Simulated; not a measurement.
# Pb2Tl4Zr2Se8, PBE: a self-consistent calculation at fixed positions

Program: an electronic-structure code (development build), plane waves with its own PAW datasets. The cell is a slab in vacuum. It was generated, and needn't be a real material.

## Input

Lengths are in Å, energies in eV and positions fractional. Keys for the starting density, mixing and convergence are left out.

```yaml
crystal:
  lattice:
    - [9.180376, 0.0, 0.0]
    - [3.443842, -9.499871, 0.0]
    - [0.0, 0.0, 17.322266]
  atoms:
    - { symbol: Pb, position: [0.540029, 0.396965, 0.146943] }
    - { symbol: Pb, position: [0.858027, 0.074266, 0.220185] }
    - { symbol: Tl, position: [0.06475, 0.384649, 0.167605] }
    - { symbol: Tl, position: [0.723028, 0.692284, 0.29573] }
    - { symbol: Tl, position: [0.415837, 0.074527, 0.220918] }
    - { symbol: Tl, position: [0.700832, 0.790905, 0.062982] }
    - { symbol: Zr, position: [0.271771, 0.68312, 0.296526] }
    - { symbol: Zr, position: [0.204925, 0.785608, 0.04872] }
    - { symbol: Se, position: [0.136529, 0.063727, 0.118319] }
    - { symbol: Se, position: [0.99177, 0.749641, 0.189117] }
    - { symbol: Se, position: [0.351886, 0.378985, 0.28476] }
    - { symbol: Se, position: [0.434256, 0.73162, 0.152065] }
    - { symbol: Se, position: [0.76593, 0.432977, 0.012444] }
    - { symbol: Se, position: [0.623545, 0.09929, 0.08362] }
    - { symbol: Se, position: [0.247622, 0.521415, 0.02363] }
    - { symbol: Se, position: [0.804188, 0.356384, 0.276382] }
kpoints:
  mp_grid: { grid: [2, 2, 1], shift: [0.0, 0.5, 0.0] }
magnetization:
  spin_polarized: false
scf:
  occupations: { method: fermi_dirac, width: 0.0112 }
  lower_state_search: "off"
hamiltonian:
  pseudopotentials: { kind: paw }
  xc: pbe
basis:
  ecutwfc: 420
```

## Result

- Free energy: -121709.1971 eV per cell, -7606.8248 eV per atom (its zero depends on the PAW datasets)
- Energy extrapolated to zero smearing: -121709.1912 eV per cell
- Valence electrons: 232
- k-points at the start of the run: 2
- Spin: not polarised

Electrons near each atom are the smooth valence density's integral over a sphere (radii in Å: Pb 1.40, Tl 1.40, Zr 1.40, Se 1.40). The spheres may overlap, only waves up to 11 Å⁻¹ are summed, and the values aren't ionic charges.

| Atom | Electrons |
|---|---|
| Pb 1 | 11.83 |
| Pb 2 | 11.84 |
| Tl 3 | 11.13 |
| Tl 4 | 11.12 |
| Tl 5 | 11.17 |
| Tl 6 | 11.14 |
| Zr 7 | 9.67 |
| Zr 8 | 9.78 |
| Se 9 | 14.85 |
| Se 10 | 14.81 |
| Se 11 | 14.82 |
| Se 12 | 14.92 |
| Se 13 | 14.64 |
| Se 14 | 14.82 |
| Se 15 | 14.86 |
| Se 16 | 14.83 |

Long-wave Fourier components of the smooth valence density, as its integral over the cell times exp(-iG·r), in electrons:

| h k l | d, Å | Re | Im |
|---|---|---|---|
| 0 0 1 | 17.322 | 101 | -160 |
| 0 1 0 | 9.500 | -25.8 | 4.47 |
| 0 0 2 | 8.661 | -40.0 | -82.4 |
| 1 0 0 | 8.631 | -9.60 | 0.65 |
| 0 1 1 | 8.329 | -4.77 | 16.0 |
| 0 1 -1 | 8.329 | -3.38 | -3.37 |
| 1 1 0 | 7.859 | 20.6 | 8.03 |
| 1 0 1 | 7.725 | -4.35 | 4.47 |
| 1 0 -1 | 7.725 | -2.47 | -7.24 |
| 1 1 1 | 7.157 | 17.6 | -9.41 |
| 1 1 -1 | 7.157 | 5.17 | 14.6 |
| 0 1 2 | 6.400 | 1.29 | -12.3 |
| 0 1 -2 | 6.400 | -7.77 | 32.2 |
| 1 0 2 | 6.114 | -10.0 | 2.04 |

This state isn't known to be the ground state.
